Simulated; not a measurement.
# O4Na2Mn2, PBE with spin-orbit coupling: a self-consistent calculation at fixed positions

Program: an electronic-structure code (development build), plane waves with its own PAW datasets. The cell is strained, with displaced atoms. It was generated, and needn't be a real material. It carries a charge of +1 e.

## Input

Lengths are in Å, energies in eV and positions fractional. Keys for the starting density, mixing and convergence are left out.

```yaml
crystal:
  lattice:
    - [2.877082, 0.051185, 0.065288]
    - [0.11347, 6.366671, -0.024881]
    - [0.10927, -0.018785, 4.739958]
  atoms:
    - { symbol: O, position: [0.26198, 0.199168, 0.757789] }
    - { symbol: O, position: [0.796829, 0.815931, 0.204195] }
    - { symbol: Na, position: [0.255411, 0.146333, 0.266398] }
    - { symbol: Na, position: [0.718192, 0.856689, 0.744448] }
    - { symbol: O, position: [0.289469, 0.559846, 0.761893] }
    - { symbol: O, position: [0.706376, 0.415765, 0.243714] }
    - { symbol: Mn, position: [0.287651, 0.609657, 0.270466], spin: 4.5, spin_axis: [0.02305, -0.00396, 0.99973] }
    - { symbol: Mn, position: [0.708852, 0.376021, 0.768329], spin: 4.5, spin_axis: [0.02305, -0.00396, 0.99973] }
kpoints:
  mp_grid: { grid: [6, 3, 4], shift: [0.5, 0.0, 0.5] }
magnetization:
  noncollinear: true
  spin_orbit: true
scf:
  occupations: { method: fermi_dirac }
hamiltonian:
  pseudopotentials: { kind: paw_fr }
  xc: pbe
total_charge: 1
basis:
  ecutwfc: 420
```

## Result

- Free energy: -13051.8151 eV per cell, -1631.4769 eV per atom (its zero depends on the PAW datasets)
- Energy extrapolated to zero smearing: -13051.7908 eV per cell
- Valence electrons: 71
- k-points at the start of the run: 72
- Spin: spinor wavefunctions
- Total spin moment of the cell: about (-0.2, 0.1, 7.0) μB

Electrons near each atom are the smooth valence density's integral over a sphere (radii in Å: O 0.95, Na 1.40, Mn 1.40). The spheres may overlap, only waves up to 11 Å⁻¹ are summed, and the values aren't ionic charges. The spin moments are the program's own, under a smooth weight round each atom that overlaps its neighbours', so an atom can show some of a neighbour's spin and they needn't add up to the total.

| Atom | Electrons | Spin moment (x, y, z), μB |
|---|---|---|
| O 1 | 5.73 | -0.01, 0.01, 0.54 |
| O 2 | 5.59 | -0.01, 0.01, 0.32 |
| Na 3 | 8.48 | 0.00, 0.00, 0.02 |
| Na 4 | 8.42 | 0.00, 0.00, 0.01 |
| O 5 | 5.77 | -0.01, 0.01, 0.58 |
| O 6 | 5.74 | -0.01, 0.01, 0.54 |
| Mn 7 | 15.22 | -0.09, 0.07, 3.15 |
| Mn 8 | 15.99 | -0.08, 0.06, 2.93 |

Long-wave Fourier components of the smooth valence density, as the integral over the cell of the density times exp(-iG·r), in electrons:

| h k l | d, Å | Re | Im |
|---|---|---|---|
| 0 1 0 | 6.364 | -15.9 | -1.95 |
| 0 0 1 | 4.736 | 1.23 | 0.22 |
| 0 1 -1 | 3.816 | -8.99 | -0.42 |
| 0 1 1 | 3.783 | 8.43 | -0.22 |
| 0 2 0 | 3.182 | -2.51 | 1.78 |
| 1 0 0 | 2.873 | -7.79 | -0.39 |
| 1 1 0 | 2.655 | 3.06 | 2.26 |
| 0 2 -1 | 2.652 | 18.4 | 4.47 |
| 0 2 1 | 2.630 | -19.6 | 2.22 |
| 1 -1 0 | 2.584 | 6.48 | 0.13 |
| 1 0 1 | 2.508 | -14.4 | 0.78 |
| 1 0 -1 | 2.408 | 14.7 | 5.63 |
| 0 0 2 | 2.368 | -42.8 | 3.65 |
| 1 1 1 | 2.355 | 1.04 | -1.52 |

This state isn't known to be the ground state.
